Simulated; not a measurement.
# Au5Sr, r2SCAN: a self-consistent calculation at fixed positions

Program: an electronic-structure code (development build), plane waves with its own PAW datasets. The cell is a known structure type with other elements put in, at an estimated volume. It was generated, and needn't be a real material.

## Input

Lengths are in Å, energies in eV and positions fractional. Keys for the starting density, mixing and convergence are left out.

```yaml
crystal:
  lattice:
    - [2.880626, 4.989387, 0.0]
    - [-2.880626, 4.989387, 0.0]
    - [0.0, 0.0, 4.701846]
  atoms:
    - { symbol: Au, position: [0.3333, 0.3334, 0.0] }
    - { symbol: Au, position: [0.6666, 0.6667, 0.0] }
    - { symbol: Au, position: [0.5, 0.5, 0.5] }
    - { symbol: Au, position: [0.5, 0.0, 0.5] }
    - { symbol: Au, position: [0.0, 0.5, 0.5] }
    - { symbol: Sr, position: [0.0, 0.0, 0.0] }
kpoints:
  mp_grid: { grid: [4, 4, 4], shift: [0.0, 0.0, 0.0] }
magnetization:
  spin_polarized: false
scf:
  occupations: { method: gaussian, width: 0.0123 }
  lower_state_search: "off"
hamiltonian:
  pseudopotentials: { kind: paw }
  xc: r2scan
basis:
  ecutwfc: 500
```

## Result

- Free energy: -69375.3899 eV per cell, -11562.5650 eV per atom (its zero depends on the PAW datasets)
- Energy extrapolated to zero smearing: -69375.3895 eV per cell
- Valence electrons: 105
- k-points at the start of the run: 21
- Spin: not polarised

Electrons near each atom are the smooth valence density's integral over a sphere (radii in Å: Au 1.40, Sr 1.40). The spheres may overlap, only waves up to 11 Å⁻¹ are summed, and the values aren't ionic charges.

| Atom | Electrons |
|---|---|
| Au 1 | 17.84 |
| Au 2 | 17.84 |
| Au 3 | 17.82 |
| Au 4 | 17.82 |
| Au 5 | 17.82 |
| Sr 6 | 7.96 |

Long-wave Fourier components of the smooth valence density, as its integral over the cell times exp(-iG·r), in electrons:

| h k l | d, Å | Re | Im |
|---|---|---|---|
| 0 1 0 | 4.989 | -24.6 | 0.00 |
| 1 0 0 | 4.989 | -24.6 | 0.00 |
| 1 1 0 | 4.989 | -24.6 | 0.00 |
| 0 0 1 | 4.702 | -8.57 | 0.00 |
| 0 1 1 | 3.422 | 5.26 | 0.00 |
| 0 1 -1 | 3.422 | 5.26 | 0.00 |
| 1 0 1 | 3.422 | 5.26 | 0.00 |
| 1 0 -1 | 3.422 | 5.26 | 0.00 |
| 1 1 1 | 3.422 | 5.27 | 0.00 |
| 1 1 -1 | 3.422 | 5.27 | 0.00 |
| 1 -1 0 | 2.881 | 15.6 | 0.01 |
| 1 2 0 | 2.881 | 15.6 | -0.01 |
| 2 1 0 | 2.881 | 15.6 | 0.01 |
| 0 2 0 | 2.495 | 22.9 | 0.01 |

This state isn't known to be the ground state.
